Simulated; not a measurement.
# AsINa2, r2SCAN: a self-consistent calculation at fixed positions

Program: an electronic-structure code (development build), plane waves with its own PAW datasets. The cell is a known structure type with other elements put in, at an estimated volume. It was generated, and needn't be a real material.

## Input

Lengths are in Å, energies in eV and positions fractional. Keys for the starting density, mixing and convergence are left out.

```yaml
crystal:
  lattice:
    - [2.134742, 3.697478, 0.0]
    - [-2.134742, 3.697478, 0.0]
    - [-2.134742, 1.232489, 7.214525]
  atoms:
    - { symbol: As, position: [0.5, 0.0, 0.5] }
    - { symbol: I, position: [0.0, 0.0, 0.0] }
    - { symbol: Na, position: [0.2313, 0.5374, 0.6939] }
    - { symbol: Na, position: [0.7687, 0.4626, 0.3061] }
kpoints:
  mp_grid: { grid: [5, 5, 3], shift: [0.0, 0.0, 0.5] }
magnetization:
  spin_polarized: false
scf:
  occupations: { method: methfessel_paxton, width: 0.018 }
  lower_state_search: "off"
hamiltonian:
  pseudopotentials: { kind: paw }
  xc: r2scan
basis:
  ecutwfc: 500
```

## Result

- Free energy: -15371.2465 eV per cell, -3842.8116 eV per atom (its zero depends on the PAW datasets)
- Energy extrapolated to zero smearing: -15371.2464 eV per cell
- Valence electrons: 50
- k-points at the start of the run: 24
- Spin: not polarised

Electrons near each atom are the smooth valence density's integral over a sphere (radii in Å: As 1.40, I 1.40, Na 1.40). The spheres may overlap, only waves up to 11 Å⁻¹ are summed, and the values aren't ionic charges.

| Atom | Electrons |
|---|---|
| As 1 | 13.81 |
| I 2 | 15.10 |
| Na 3 | 8.30 |
| Na 4 | 8.30 |

Long-wave Fourier components of the smooth valence density, as its integral over the cell times exp(-iG·r), in electrons:

| h k l | d, Å | Re | Im |
|---|---|---|---|
| 0 0 1 | 7.215 | -4.19 | 0.00 |
| 1 1 0 | 3.645 | 2.18 | 0.00 |
| 0 1 1 | 3.645 | 2.18 | 0.00 |
| 1 0 0 | 3.645 | 2.18 | 0.00 |
| 0 0 2 | 3.607 | 12.1 | 0.00 |
| 0 1 0 | 3.499 | 8.76 | 0.00 |
| 1 0 -1 | 3.499 | 8.76 | 0.00 |
| 1 1 1 | 3.499 | 8.76 | 0.00 |
| 0 1 2 | 3.053 | 32.3 | 0.00 |
| 1 0 1 | 3.053 | 32.3 | 0.00 |
| 1 1 -1 | 3.053 | 32.3 | 0.00 |
| 0 1 -1 | 2.812 | 7.14 | 0.00 |
| 1 0 -2 | 2.812 | 7.15 | 0.00 |
| 1 1 2 | 2.812 | 7.15 | 0.00 |

This state isn't known to be the ground state.
